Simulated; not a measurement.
# CuF3, PBE +U with spin-orbit coupling: a self-consistent calculation at fixed positions

Program: an electronic-structure code (development build), plane waves with its own PAW datasets. The cell is a known structure type with other elements put in, at an estimated volume. It was generated, and needn't be a real material.

## Input

Lengths are in Å, energies in eV and positions fractional. Keys for the starting density, mixing and convergence are left out.

```yaml
crystal:
  lattice:
    - [3.71997388, 0.0, 0.0]
    - [0.0, 3.71997388, 0.0]
    - [0.0, 0.0, 3.71997388]
  atoms:
    - { symbol: Cu, position: [0.0, 0.0, 0.0] }
    - { symbol: F, position: [0.5, 0.0, 0.0] }
    - { symbol: F, position: [0.0, 0.5, 0.0] }
    - { symbol: F, position: [0.0, 0.0, 0.5] }
kpoints:
  mp_grid: { grid: [5, 5, 5], shift: [0.5, 0.5, 0.5] }
magnetization:
  noncollinear: true
  spin_orbit: true
scf:
  occupations: { method: fermi_dirac, width: 0.0155 }
hamiltonian:
  pseudopotentials: { kind: paw_fr }
  xc: pbe
  hubbard:
    projectors: all-electron-ortho-atomic
    sites: [{ species: Cu, l: d, u_eff: 4.07 }]
basis:
  ecutwfc: 420
```

## Result

- Free energy: -9045.9788 eV per cell, -2261.4947 eV per atom (its zero depends on the PAW datasets)
- Energy extrapolated to zero smearing: -9045.9773 eV per cell
- Valence electrons: 40
- k-points at the start of the run: 10
- Spin: spinor wavefunctions, with every site's spin moment under 0.01 μB

Electrons near each atom are the smooth valence density's integral over a sphere (radii in Å: Cu 1.40, F 0.96). The spheres may overlap, only waves up to 11 Å⁻¹ are summed, and the values aren't ionic charges.

| Atom | Electrons |
|---|---|
| Cu 1 | 19.91 |
| F 2 | 6.68 |
| F 3 | 6.68 |
| F 4 | 6.68 |

Eigenvalues of the Hubbard occupation matrices (spin and orbital together):

- Cu 1 3d: 0.76 0.76 0.76 0.76 0.99 0.99 0.99 0.99 0.99 0.99

Long-wave Fourier components of the smooth valence density, as its integral over the cell times exp(-iG·r), in electrons:

| h k l | d, Å | Re | Im |
|---|---|---|---|
| 0 0 1 | 3.720 | 21.3 | 0.00 |
| 0 1 0 | 3.720 | 21.3 | 0.00 |
| 1 0 0 | 3.720 | 21.3 | 0.00 |
| 0 1 1 | 2.630 | 8.37 | 0.00 |
| 0 1 -1 | 2.630 | 8.37 | 0.00 |
| 1 0 1 | 2.630 | 8.37 | 0.00 |
| 1 0 -1 | 2.630 | 8.37 | 0.00 |
| 1 1 0 | 2.630 | 8.37 | 0.00 |
| 1 -1 0 | 2.630 | 8.37 | 0.00 |
| 1 1 1 | 2.148 | -0.83 | 0.00 |
| 1 1 -1 | 2.148 | -0.83 | 0.00 |
| 1 -1 1 | 2.148 | -0.83 | 0.00 |
| 1 -1 -1 | 2.148 | -0.83 | 0.00 |
| 0 0 2 | 1.860 | 21.6 | 0.00 |

This state isn't known to be the ground state.
